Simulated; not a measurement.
# Se2Sm2Au2, a composed functional +U: a self-consistent calculation at fixed positions

Program: an electronic-structure code (development build), plane waves with its own PAW datasets. The cell is a known structure type with other elements put in, at an estimated volume. It was generated, and needn't be a real material.

## Input

Lengths are in Å, energies in eV and positions fractional. Keys for the starting density, mixing and convergence are left out.

```yaml
crystal:
  lattice:
    - [4.585536, 0.0, 0.0]
    - [-2.292768, 3.971194, 0.0]
    - [0.0, 0.0, 8.069602]
  atoms:
    - { symbol: Se, position: [0.3333, 0.6667, 0.775] }
    - { symbol: Se, position: [0.6666, 0.3333, 0.275] }
    - { symbol: Sm, position: [0.0, 0.0, 0.0] }
    - { symbol: Sm, position: [0.0, 0.0, 0.5] }
    - { symbol: Au, position: [0.3333, 0.6667, 0.234] }
    - { symbol: Au, position: [0.6666, 0.3333, 0.734] }
kpoints:
  mp_grid: { grid: [5, 5, 3], shift: [0.0, 0.0, 0.5] }
magnetization:
  spin_polarized: false
scf:
  occupations: { method: fermi_dirac }
hamiltonian:
  pseudopotentials: { kind: paw }
  xc: { exchange: r2scan, correlation: pbesol }
  hubbard:
    projectors: all-electron-ortho-atomic
    sites: [{ species: Sm, l: f, u_eff: 2.63 }]
basis:
  ecutwfc: 500
```

## Result

- Free energy: -53856.5515 eV per cell, -8976.0919 eV per atom (its zero depends on the PAW datasets)
- Energy extrapolated to zero smearing: -53856.4762 eV per cell
- Valence electrons: 102
- k-points at the start of the run: 24
- Spin: not polarised

Electrons near each atom are the smooth valence density's integral over a sphere (radii in Å: Se 1.40, Sm 1.40, Au 1.40). The spheres may overlap, only waves up to 11 Å⁻¹ are summed, and the values aren't ionic charges.

| Atom | Electrons |
|---|---|
| Se 1 | 15.14 |
| Se 2 | 15.14 |
| Sm 3 | 13.72 |
| Sm 4 | 13.72 |
| Au 5 | 17.97 |
| Au 6 | 17.97 |

Eigenvalues of the Hubbard occupation matrices (for one spin):

- Sm 3 4f: 0.00 0.00 0.00 0.00 0.97 0.97 0.97
- Sm 4 4f: 0.00 0.00 0.00 0.00 0.97 0.97 0.97

Long-wave Fourier components of the smooth valence density, as its integral over the cell times exp(-iG·r), in electrons:

| h k l | d, Å | Re | Im |
|---|---|---|---|
| 0 0 2 | 4.035 | -30.5 | 2.06 |
| 0 1 0 | 3.971 | -5.20 | 0.00 |
| 1 0 0 | 3.971 | -5.22 | -0.01 |
| 1 -1 0 | 3.971 | -5.22 | -0.01 |
| 0 1 1 | 3.563 | 2.51 | 5.66 |
| 0 1 -1 | 3.563 | -2.51 | 5.66 |
| 1 0 1 | 3.563 | -2.51 | -5.66 |
| 1 0 -1 | 3.563 | 2.52 | -5.66 |
| 1 -1 1 | 3.563 | 2.51 | 5.66 |
| 1 -1 -1 | 3.563 | -2.52 | 5.66 |
| 0 1 2 | 2.830 | 37.4 | -0.98 |
| 0 1 -2 | 2.830 | 37.4 | 0.98 |
| 1 0 2 | 2.830 | 37.5 | -0.98 |
| 1 0 -2 | 2.830 | 37.5 | 0.99 |

This state isn't known to be the ground state.
